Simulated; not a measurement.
# S8La4Cd2, r2SCAN: a self-consistent calculation at fixed positions

Program: an electronic-structure code (development build), plane waves with its own PAW datasets. The cell is a known structure type with other elements put in, at an estimated volume, with no exact symmetry. It was generated, and needn't be a real material.

## Input

Lengths are in Å, energies in eV and positions fractional. Keys for the starting density, mixing and convergence are left out.

```yaml
crystal:
  lattice:
    - [0.19316347, 5.795213, 5.96418351]
    - [6.27609169, 0.14430374, 6.01304425]
    - [6.11333892, 5.68131997, 0.30705651]
  atoms:
    - { symbol: S, position: [0.365281, 0.382111, 0.378716] }
    - { symbol: S, position: [0.369671, 0.884992, 0.876918] }
    - { symbol: S, position: [0.368494, 0.379636, 0.884098] }
    - { symbol: S, position: [0.857085, 0.388276, 0.869065] }
    - { symbol: S, position: [0.859937, 0.396326, 0.380757] }
    - { symbol: S, position: [0.860733, 0.880096, 0.866294] }
    - { symbol: S, position: [0.407529, 0.877126, 0.354207] }
    - { symbol: S, position: [0.86616, 0.867644, 0.392194] }
    - { symbol: La, position: [0.627927, 0.603397, 0.664221] }
    - { symbol: La, position: [0.1044, 0.626794, 0.625713] }
    - { symbol: La, position: [0.639967, 0.610298, 0.136571] }
    - { symbol: La, position: [0.609172, 0.138535, 0.620854] }
    - { symbol: Cd, position: [0.010689, 0.995388, 0.006952] }
    - { symbol: Cd, position: [0.246874, 0.248471, 0.261195] }
kpoints:
  mp_grid: { grid: [3, 3, 3], shift: [0.0, 0.5, 0.5] }
magnetization:
  spin_polarized: false
scf:
  occupations: { method: methfessel_paxton, width: 0.0137 }
  lower_state_search: "off"
hamiltonian:
  pseudopotentials: { kind: paw }
  xc: r2scan
basis:
  ecutwfc: 500
```

## Result

- Free energy: -48866.6472 eV per cell, -3490.4748 eV per atom (its zero depends on the PAW datasets)
- Energy extrapolated to zero smearing: -48866.6472 eV per cell
- Valence electrons: 132
- k-points at the start of the run: 14
- Spin: not polarised

Electrons near each atom are the smooth valence density's integral over a sphere (radii in Å: S 1.32, La 1.40, Cd 1.40). The spheres may overlap, only waves up to 11 Å⁻¹ are summed, and the values aren't ionic charges.

| Atom | Electrons |
|---|---|
| S 1 | 5.39 |
| S 2 | 5.40 |
| S 3 | 5.40 |
| S 4 | 5.52 |
| S 5 | 5.42 |
| S 6 | 5.34 |
| S 7 | 5.31 |
| S 8 | 5.43 |
| La 9 | 8.24 |
| La 10 | 8.14 |
| La 11 | 8.18 |
| La 12 | 8.14 |
| Cd 13 | 18.62 |
| Cd 14 | 18.66 |

Long-wave Fourier components of the smooth valence density, as the integral over the cell of the density times exp(-iG·r), in electrons:

| h k l | d, Å | Re | Im |
|---|---|---|---|
| 1 1 1 | 7.010 | 8.31 | 3.69 |
| 0 1 0 | 6.773 | 3.71 | -6.41 |
| 1 0 0 | 6.724 | 5.60 | -4.91 |
| 0 0 1 | 6.540 | 5.69 | -5.91 |
| 0 1 1 | 6.090 | 0.40 | 0.81 |
| 1 1 0 | 5.823 | -2.41 | -1.13 |
| 1 0 1 | 5.662 | -2.08 | -1.00 |
| 1 2 1 | 4.340 | 31.9 | -1.45 |
| 1 1 2 | 4.153 | 31.8 | 0.77 |
| 2 1 1 | 4.153 | 31.3 | -4.83 |
| 1 -1 0 | 4.140 | 31.7 | -5.58 |
| 1 0 -1 | 4.089 | 31.1 | -0.16 |
| 0 1 -1 | 3.972 | 30.7 | 3.54 |
| 1 2 2 | 3.714 | 19.9 | -26.0 |

This state isn't known to be the ground state.
